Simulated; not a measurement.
# Cr2Ta, HSE06: a self-consistent calculation at fixed positions

Program: an electronic-structure code (development build), plane waves with its own PAW datasets. The cell is a known structure type with other elements put in, at an estimated volume. It was generated, and needn't be a real material.

## Input

Lengths are in Å, energies in eV and positions fractional. Keys for the starting density, mixing and convergence are left out.

```yaml
crystal:
  lattice:
    - [0.0, 2.82898, 2.82898]
    - [2.82898, 0.0, 2.82898]
    - [2.82898, 2.82898, 0.0]
  atoms:
    - { symbol: Cr, position: [0.25, 0.25, 0.25], spin: -3.0 }
    - { symbol: Cr, position: [0.75, 0.75, 0.75], spin: 3.0 }
    - { symbol: Ta, position: [0.0, 0.0, 0.0] }
kpoints:
  mp_grid: { grid: [6, 6, 6], shift: [0, 0, 0] }
magnetization:
  spin_polarized: true
scf:
  occupations: { method: fermi_dirac }
hamiltonian:
  pseudopotentials: { kind: paw }
  xc: hse06
basis:
  ecutwfc: 420
```

## Result

- Free energy: -16681.6477 eV per cell, -5560.5492 eV per atom (its zero depends on the PAW datasets)
- Energy extrapolated to zero smearing: -16681.6199 eV per cell
- Valence electrons: 41
- k-points at the start of the run: 16
- Spin: collinear
- Total spin moment of the cell: about 0.0 μB

Electrons near each atom are the smooth valence density's integral over a sphere (radii in Å: Cr 1.40, Ta 1.40). The spheres may overlap, only waves up to 11 Å⁻¹ are summed, and the values aren't ionic charges. The spin moments are the program's own, from other spheres that don't overlap.

| Atom | Electrons | Spin moment, μB |
|---|---|---|
| Cr 1 | 13.87 | -2.94 |
| Cr 2 | 13.87 | 2.94 |
| Ta 3 | 11.92 | 0.00 |

Long-wave Fourier components of the smooth valence density, as its integral over the cell times exp(-iG·r), in electrons:

| h k l | d, Å | Re | Im |
|---|---|---|---|
| 0 0 1 | 3.267 | 7.17 | 0.00 |
| 0 1 0 | 3.267 | 7.17 | 0.00 |
| 1 0 0 | 3.267 | 7.17 | 0.00 |
| 1 1 1 | 3.267 | 7.17 | 0.00 |
| 0 1 1 | 2.829 | -11.9 | 0.00 |
| 1 0 1 | 2.829 | -11.9 | 0.00 |
| 1 1 0 | 2.829 | -11.9 | 0.00 |
| 0 1 -1 | 2.000 | 16.6 | 0.00 |
| 1 0 -1 | 2.000 | 16.6 | 0.00 |
| 1 1 2 | 2.000 | 16.6 | 0.00 |
| 1 2 1 | 2.000 | 16.6 | 0.00 |
| 1 -1 0 | 2.000 | 16.6 | 0.00 |
| 2 1 1 | 2.000 | 16.6 | 0.00 |
| 0 1 2 | 1.706 | 2.27 | 0.00 |

This state isn't known to be the ground state.
